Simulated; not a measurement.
# O8Ga2P2, PBE: a self-consistent calculation at fixed positions

Program: an electronic-structure code (development build), plane waves with its own PAW datasets. The cell is a slab in vacuum. It was generated, and needn't be a real material.

## Input

Lengths are in Å, energies in eV and positions fractional. Keys for the starting density, mixing and convergence are left out.

```yaml
crystal:
  lattice:
    - [6.7477, 0.0, 0.0]
    - [0.071501, 5.014612, 0.0]
    - [0.0, 0.0, 19.19141621]
  atoms:
    - { symbol: O, position: [0.799368, 0.206122, 0.54626265] }
    - { symbol: O, position: [0.308411, 0.763857, 0.4565043] }
    - { symbol: O, position: [0.174601, 0.152468, 0.56048397] }
    - { symbol: O, position: [0.684285, 0.817508, 0.44175697] }
    - { symbol: O, position: [0.019951, 0.58447, 0.57058599] }
    - { symbol: O, position: [0.524482, 0.378523, 0.43213034] }
    - { symbol: O, position: [0.967024, 0.267843, 0.40166414] }
    - { symbol: O, position: [0.452812, 0.695815, 0.59833586] }
    - { symbol: Ga, position: [0.749287, 0.171523, 0.45313668] }
    - { symbol: Ga, position: [0.234236, 0.794258, 0.54665425] }
    - { symbol: P, position: [0.983989, 0.293457, 0.58379263] }
    - { symbol: P, position: [0.501448, 0.673363, 0.41934683] }
kpoints:
  mp_grid: { grid: [3, 4, 1], shift: [0.0, 0.5, 0.0] }
magnetization:
  spin_polarized: false
scf:
  occupations: { method: fermi_dirac }
hamiltonian:
  pseudopotentials: { kind: paw }
  xc: pbe
basis:
  ecutwfc: 420
efield:
  axis: 3
  dipole_correction: true
```

## Result

- Free energy: -13610.5790 eV per cell, -1134.2149 eV per atom (its zero depends on the PAW datasets)
- Energy extrapolated to zero smearing: -13610.4086 eV per cell
- Valence electrons: 84
- k-points at the start of the run: 6
- Spin: not polarised

Electrons near each atom are the smooth valence density's integral over a sphere (radii in Å: O 0.95, Ga 1.40, P 1.39). The spheres may overlap, only waves up to 11 Å⁻¹ are summed, and the values aren't ionic charges.

| Atom | Electrons |
|---|---|
| O 1 | 5.92 |
| O 2 | 5.89 |
| O 3 | 5.89 |
| O 4 | 5.92 |
| O 5 | 5.92 |
| O 6 | 5.91 |
| O 7 | 5.41 |
| O 8 | 5.41 |
| Ga 9 | 13.21 |
| Ga 10 | 13.26 |
| P 11 | 8.59 |
| P 12 | 8.51 |

Long-wave Fourier components of the smooth valence density, as its integral over the cell times exp(-iG·r), in electrons:

| h k l | d, Å | Re | Im |
|---|---|---|---|
| 0 0 1 | 19.191 | -76.0 | 0.34 |
| 0 0 2 | 9.596 | 54.7 | -0.49 |
| 1 0 0 | 6.747 | 1.25 | 0.35 |
| 0 0 3 | 6.397 | -27.0 | 0.36 |
| 1 0 1 | 6.365 | 8.43 | 4.48 |
| 1 0 -1 | 6.365 | -10.5 | -5.19 |
| 1 0 2 | 5.519 | -16.4 | -9.11 |
| 1 0 -2 | 5.519 | 17.5 | 9.82 |
| 0 1 0 | 5.015 | 1.99 | 0.01 |
| 0 1 1 | 4.852 | -8.32 | -0.97 |
| 0 1 -1 | 4.852 | 2.80 | 0.63 |
| 0 0 4 | 4.798 | 0.37 | 0.00 |
| 1 0 3 | 4.642 | 21.2 | 13.2 |
| 1 0 -3 | 4.642 | -21.1 | -13.8 |

This state isn't known to be the ground state.
